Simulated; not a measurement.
# Li3ClO, HSE06: a self-consistent calculation at fixed positions

Program: an electronic-structure code (development build), plane waves with its own PAW datasets. The cell is a known structure type with other elements put in, at an estimated volume. It was generated, and needn't be a real material.

## Input

Lengths are in Å, energies in eV and positions fractional. Keys for the starting density, mixing and convergence are left out.

```yaml
crystal:
  lattice:
    - [3.92651, 0.0, 0.0]
    - [0.0, 3.92651, 0.0]
    - [0.0, 0.0, 3.92651]
  atoms:
    - { symbol: Li, position: [0.5, 0.0, 0.0] }
    - { symbol: Li, position: [0.0, 0.5, 0.0] }
    - { symbol: Li, position: [0.0, 0.0, 0.5] }
    - { symbol: Cl, position: [0.5, 0.5, 0.5] }
    - { symbol: O, position: [0.0, 0.0, 0.0] }
kpoints:
  mp_grid: { grid: [3, 3, 3], shift: [0, 0, 0] }
magnetization:
  spin_polarized: false
scf:
  occupations: { method: fermi_dirac }
hamiltonian:
  pseudopotentials: { kind: paw }
  xc: hse06
basis:
  ecutwfc: 420
```

## Result

The hybrid ran on the mesh above. Its free energy and density were then corrected to a 5×5×5 mesh, by adding the change that a PBE run showed between the two meshes.

- Free energy: -2268.3830 eV per cell, -453.6766 eV per atom (its zero depends on the PAW datasets)
- Valence electrons: 22
- k-points at the start of the run: 4
- Spin: not polarised

Electrons near each atom are the smooth valence density's integral over a sphere (radii in Å: Li 1.40, Cl 1.28, O 0.95). The spheres may overlap, only waves up to 11 Å⁻¹ are summed, and the values aren't ionic charges.

| Atom | Electrons |
|---|---|
| Li 1 | 3.17 |
| Li 2 | 3.17 |
| Li 3 | 3.17 |
| Cl 4 | 6.27 |
| O 5 | 5.72 |

Long-wave Fourier components of the smooth valence density, as its integral over the cell times exp(-iG·r), in electrons:

| h k l | d, Å | Re | Im |
|---|---|---|---|
| 0 0 1 | 3.926 | 2.77 | 0.00 |
| 0 1 0 | 3.926 | 2.77 | 0.00 |
| 1 0 0 | 3.926 | 2.77 | 0.00 |
| 0 1 1 | 2.776 | 5.80 | 0.00 |
| 0 1 -1 | 2.776 | 5.80 | 0.00 |
| 1 0 1 | 2.776 | 5.80 | 0.00 |
| 1 0 -1 | 2.776 | 5.80 | 0.00 |
| 1 1 0 | 2.776 | 5.80 | 0.00 |
| 1 -1 0 | 2.776 | 5.80 | 0.00 |
| 1 1 1 | 2.267 | -3.32 | 0.00 |
| 1 1 -1 | 2.267 | -3.32 | 0.00 |
| 1 -1 1 | 2.267 | -3.32 | 0.00 |
| 1 -1 -1 | 2.267 | -3.32 | 0.00 |
| 0 0 2 | 1.963 | 8.63 | 0.00 |

This state isn't known to be the ground state.
